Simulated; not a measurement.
# O6Cr2, r2SCAN with spin-orbit coupling: a self-consistent calculation at fixed positions

Program: an electronic-structure code (development build), plane waves with its own PAW datasets. The cell is strained, with displaced atoms. It was generated, and needn't be a real material.

## Input

Lengths are in Å, energies in eV and positions fractional. Keys for the starting density, mixing and convergence are left out.

```yaml
crystal:
  lattice:
    - [2.46040161, 4.3522715, 0.00983693]
    - [2.35662557, -4.29419232, 0.04844135]
    - [-0.06988769, 0.02590922, -5.6213343]
  atoms:
    - { symbol: O, position: [0.14472889, 0.45871576, 0.76321798] }
    - { symbol: O, position: [0.45652727, 0.14433073, 0.24210879] }
    - { symbol: Cr, position: [0.91172215, 0.10549975, 0.75729613] }
    - { symbol: Cr, position: [0.0860718, 0.89953715, 0.24256949] }
    - { symbol: O, position: [0.88633151, 0.89153145, 0.00607329] }
    - { symbol: O, position: [0.88692184, 0.89199876, 0.49736649] }
    - { symbol: O, position: [0.66113048, 0.20579387, 0.74616909] }
    - { symbol: O, position: [0.21524576, 0.6642349, 0.25785511] }
kpoints:
  mp_grid: { grid: [4, 4, 3], shift: [0.5, 0.0, 0.0] }
magnetization:
  noncollinear: true
  spin_orbit: true
scf:
  occupations: { method: fermi_dirac }
hamiltonian:
  pseudopotentials: { kind: paw_fr }
  xc: r2scan
basis:
  ecutwfc: 500
```

## Result

- Free energy: -10168.6968 eV per cell, -1271.0871 eV per atom (its zero depends on the PAW datasets)
- Energy extrapolated to zero smearing: -10168.6939 eV per cell
- Valence electrons: 64
- k-points at the start of the run: 24
- Spin: spinor wavefunctions, with every site's spin moment under 0.01 μB

Electrons near each atom are the smooth valence density's integral over a sphere (radii in Å: O 0.95, Cr 1.40). The spheres may overlap, only waves up to 11 Å⁻¹ are summed, and the values aren't ionic charges.

| Atom | Electrons |
|---|---|
| O 1 | 5.83 |
| O 2 | 5.66 |
| Cr 3 | 17.14 |
| Cr 4 | 16.85 |
| O 5 | 5.88 |
| O 6 | 5.78 |
| O 7 | 5.69 |
| O 8 | 5.67 |

Long-wave Fourier components of the smooth valence density, as the integral over the cell of the density times exp(-iG·r), in electrons:

| h k l | d, Å | Re | Im |
|---|---|---|---|
| 0 0 1 | 5.620 | 1.40 | -0.36 |
| 1 -1 0 | 4.322 | 4.48 | 0.69 |
| 1 0 0 | 4.250 | 22.9 | 0.79 |
| 0 1 0 | 4.164 | 22.2 | 0.32 |
| 1 -1 1 | 3.442 | -23.8 | -0.69 |
| 1 0 -1 | 3.418 | 17.1 | -3.91 |
| 1 -1 -1 | 3.410 | 24.6 | 0.89 |
| 0 1 -1 | 3.388 | -17.5 | 3.74 |
| 1 0 1 | 3.362 | -15.4 | 3.40 |
| 0 1 1 | 3.305 | 18.4 | -4.46 |
| 0 0 2 | 2.810 | -25.6 | 0.28 |
| 2 -1 0 | 2.499 | 8.32 | 13.5 |
| 1 -2 0 | 2.446 | 6.90 | -12.9 |
| 1 1 0 | 2.407 | 16.1 | 16.9 |

This state isn't known to be the ground state.
